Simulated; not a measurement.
# PdPtF6, r2SCAN with spin-orbit coupling: a self-consistent calculation at fixed positions

Program: an electronic-structure code (development build), plane waves with its own PAW datasets. The cell is strained, with displaced atoms. It was generated, and needn't be a real material.

## Input

Lengths are in Å, energies in eV and positions fractional. Keys for the starting density, mixing and convergence are left out.

```yaml
crystal:
  lattice:
    - [5.1456, 0.028689, -0.007325]
    - [-2.547955, 4.411948, 0.003961]
    - [-0.023501, -2.950532, 4.800117]
  atoms:
    - { symbol: Pd, position: [0.994427, 0.986386, 0.989967], spin: 1, spin_axis: [-0.00417, -0.52366, 0.85192] }
    - { symbol: Pt, position: [0.493299, 0.003567, 0.509919] }
    - { symbol: F, position: [0.276775, 0.18045, 0.73378] }
    - { symbol: F, position: [0.586158, 0.851555, 0.725782] }
    - { symbol: F, position: [0.905809, 0.480231, 0.744063] }
    - { symbol: F, position: [0.737496, 0.837841, 0.270613] }
    - { symbol: F, position: [0.419603, 0.162307, 0.256036] }
    - { symbol: F, position: [0.09035, 0.514133, 0.253695] }
kpoints:
  mp_grid: { grid: [4, 5, 4], shift: [0.0, 0.0, 0.5] }
magnetization:
  noncollinear: true
  spin_orbit: true
scf:
  occupations: { method: fermi_dirac }
hamiltonian:
  pseudopotentials: { kind: paw_fr }
  xc: r2scan
basis:
  ecutwfc: 500
```

## Result

- Free energy: -24343.1755 eV per cell, -3042.8969 eV per atom (its zero depends on the PAW datasets)
- Energy extrapolated to zero smearing: -24343.1751 eV per cell
- Valence electrons: 78
- k-points at the start of the run: 80
- Spin: spinor wavefunctions
- Total spin moment of the cell: about (0.0, -1.0, 1.7) μB

Electrons near each atom are the smooth valence density's integral over a sphere (radii in Å: Pd 1.40, Pt 1.40, F 0.96). The spheres may overlap, only waves up to 11 Å⁻¹ are summed, and the values aren't ionic charges. The spin moments are the program's own, under a smooth weight round each atom that overlaps its neighbours', so an atom can show some of a neighbour's spin and they needn't add up to the total.

| Atom | Electrons | Spin moment (x, y, z), μB |
|---|---|---|
| Pd 1 | 16.82 | -0.01, -0.72, 1.17 |
| Pt 2 | 17.23 | -0.02, -0.04, 0.07 |
| F 3 | 6.73 | 0.00, -0.05, 0.09 |
| F 4 | 6.77 | -0.01, -0.05, 0.08 |
| F 5 | 6.70 | 0.00, -0.07, 0.10 |
| F 6 | 6.68 | 0.00, -0.05, 0.09 |
| F 7 | 6.69 | 0.00, -0.07, 0.10 |
| F 8 | 6.68 | 0.00, -0.05, 0.08 |

Long-wave Fourier components of the smooth valence density, as the integral over the cell of the density times exp(-iG·r), in electrons:

| h k l | d, Å | Re | Im |
|---|---|---|---|
| 0 0 1 | 4.800 | -2.54 | 1.67 |
| 1 0 0 | 4.266 | -1.25 | 0.33 |
| 1 -1 0 | 4.235 | -1.15 | -1.40 |
| 0 1 -1 | 4.231 | -2.28 | -0.67 |
| 1 0 -1 | 3.802 | 27.2 | 0.79 |
| 0 1 0 | 3.771 | 26.0 | 0.02 |
| 1 -1 1 | 3.767 | 25.4 | -0.79 |
| 1 0 1 | 2.801 | 20.8 | -0.03 |
| 1 -1 -1 | 2.797 | 19.5 | -0.44 |
| 0 1 -2 | 2.793 | 21.0 | 1.85 |
| 2 -1 0 | 2.573 | 3.25 | 0.96 |
| 1 1 -1 | 2.572 | 7.17 | 1.81 |
| 1 -2 1 | 2.547 | 3.13 | -1.59 |
| 1 0 -2 | 2.424 | 3.35 | -3.29 |

This state isn't known to be the ground state.
